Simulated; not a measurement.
# Se2ErCs, r2SCAN: a self-consistent calculation at fixed positions

Program: an electronic-structure code (development build), plane waves with its own PAW datasets. The cell is a known structure type with other elements put in, at an estimated volume. It was generated, and needn't be a real material.

## Input

Lengths are in Å, energies in eV and positions fractional. Keys for the starting density, mixing and convergence are left out.

```yaml
crystal:
  lattice:
    - [4.23236144, 0.0, 0.0]
    - [-2.11618072, 3.66533693, 0.0]
    - [0.0, -2.44355392, 8.00672459]
  atoms:
    - { symbol: Se, position: [0.2322, 0.4644, 0.6966] }
    - { symbol: Se, position: [0.7678, 0.5356, 0.3034] }
    - { symbol: Er, position: [0.5, 0.0, 0.5] }
    - { symbol: Cs, position: [0.0, 0.0, 0.0] }
kpoints:
  mp_grid: { grid: [5, 5, 3], shift: [0.0, 0.5, 0.5] }
magnetization:
  spin_polarized: false
scf:
  occupations: { method: gaussian, width: 0.0302 }
  lower_state_search: standard
hamiltonian:
  pseudopotentials: { kind: paw }
  xc: r2scan
basis:
  ecutwfc: 500
```

## Result

- Free energy: -28745.8118 eV per cell, -7186.4529 eV per atom (its zero depends on the PAW datasets)
- Energy extrapolated to zero smearing: -28745.8033 eV per cell
- Valence electrons: 63
- k-points at the start of the run: 24
- Spin: not polarised

Electrons near each atom are the smooth valence density's integral over a sphere (radii in Å: Se 1.40, Er 1.40, Cs 1.40). The spheres may overlap, only waves up to 11 Å⁻¹ are summed, and the values aren't ionic charges.

| Atom | Electrons |
|---|---|
| Se 1 | 15.12 |
| Se 2 | 15.12 |
| Er 3 | 19.81 |
| Cs 4 | 6.71 |

Long-wave Fourier components of the smooth valence density, as the integral over the cell of the density times exp(-iG·r), in electrons:

| h k l | d, Å | Re | Im |
|---|---|---|---|
| 0 0 1 | 8.007 | -22.8 | 0.00 |
| 0 0 2 | 4.003 | 1.36 | 0.00 |
| 1 0 0 | 3.623 | -9.18 | 0.00 |
| 1 -1 0 | 3.623 | -9.18 | 0.00 |
| 0 1 -1 | 3.623 | -9.17 | 0.00 |
| 1 0 -1 | 3.506 | -3.71 | 0.00 |
| 1 -1 1 | 3.506 | -3.71 | 0.00 |
| 0 1 0 | 3.506 | -3.69 | 0.00 |
| 1 0 1 | 3.129 | 38.4 | 0.00 |
| 1 -1 -1 | 3.129 | 38.4 | 0.00 |
| 0 1 -2 | 3.129 | 38.4 | 0.00 |
| 1 0 -2 | 2.914 | -0.03 | 0.00 |
| 1 -1 2 | 2.914 | -0.03 | 0.00 |
| 0 1 1 | 2.914 | -0.03 | 0.00 |

This state isn't known to be the ground state. Spin polarisation was switched off, and a magnetic state may lie much lower.
